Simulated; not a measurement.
# Zn2Pb2Ca, r2SCAN: a self-consistent calculation at fixed positions

Program: an electronic-structure code (development build), plane waves with its own PAW datasets. The cell is a known structure type with other elements put in, at an estimated volume, with no exact symmetry. It was generated, and needn't be a real material.

## Input

Lengths are in Å, energies in eV and positions fractional. Keys for the starting density, mixing and convergence are left out.

```yaml
crystal:
  lattice:
    - [2.24581384, 3.86949375, 0.03588102]
    - [-2.26131832, 3.87844572, 0.03190025]
    - [0.00673977, 0.06625005, 7.59848079]
  atoms:
    - { symbol: Zn, position: [0.3523, 0.321004, 0.635362] }
    - { symbol: Zn, position: [0.71601, 0.660302, 0.364784] }
    - { symbol: Pb, position: [0.35165, 0.354011, 0.255692] }
    - { symbol: Pb, position: [0.663344, 0.658036, 0.742141] }
    - { symbol: Ca, position: [0.985563, 0.986368, 0.999493] }
kpoints:
  mp_grid: { grid: [5, 5, 3], shift: [0.0, 0.0, 0.0] }
magnetization:
  spin_polarized: false
scf:
  occupations: { method: gaussian, width: 0.037 }
  lower_state_search: "off"
hamiltonian:
  pseudopotentials: { kind: paw }
  xc: r2scan
basis:
  ecutwfc: 500
```

## Result

- Free energy: -32315.0571 eV per cell, -6463.0114 eV per atom (its zero depends on the PAW datasets)
- Energy extrapolated to zero smearing: -32315.0556 eV per cell
- Valence electrons: 62
- k-points at the start of the run: 38
- Spin: not polarised

Electrons near each atom are the smooth valence density's integral over a sphere (radii in Å: Zn 1.40, Pb 1.40, Ca 1.40). The spheres may overlap, only waves up to 11 Å⁻¹ are summed, and the values aren't ionic charges.

| Atom | Electrons |
|---|---|
| Zn 1 | 11.18 |
| Zn 2 | 11.18 |
| Pb 3 | 12.21 |
| Pb 4 | 12.20 |
| Ca 5 | 8.40 |

Long-wave Fourier components of the smooth valence density, as its integral over the cell times exp(-iG·r), in electrons:

| h k l | d, Å | Re | Im |
|---|---|---|---|
| 0 0 1 | 7.598 | -7.08 | 0.03 |
| 0 1 0 | 3.903 | -13.5 | 0.45 |
| 1 0 0 | 3.889 | -11.6 | 2.80 |
| 1 1 0 | 3.873 | -11.3 | 3.52 |
| 0 0 2 | 3.799 | -14.3 | -0.21 |
| 0 1 1 | 3.482 | 10.2 | 2.01 |
| 1 0 1 | 3.476 | 9.21 | -2.55 |
| 1 1 1 | 3.475 | 18.6 | 0.45 |
| 0 1 -1 | 3.461 | 14.4 | -0.49 |
| 1 0 -1 | 3.447 | 13.4 | 1.36 |
| 1 1 -1 | 3.427 | 8.16 | -0.27 |
| 1 1 2 | 2.736 | 22.6 | -1.56 |
| 0 1 2 | 2.732 | 0.98 | -0.49 |
| 1 0 2 | 2.732 | 0.33 | 3.12 |

This state isn't known to be the ground state.
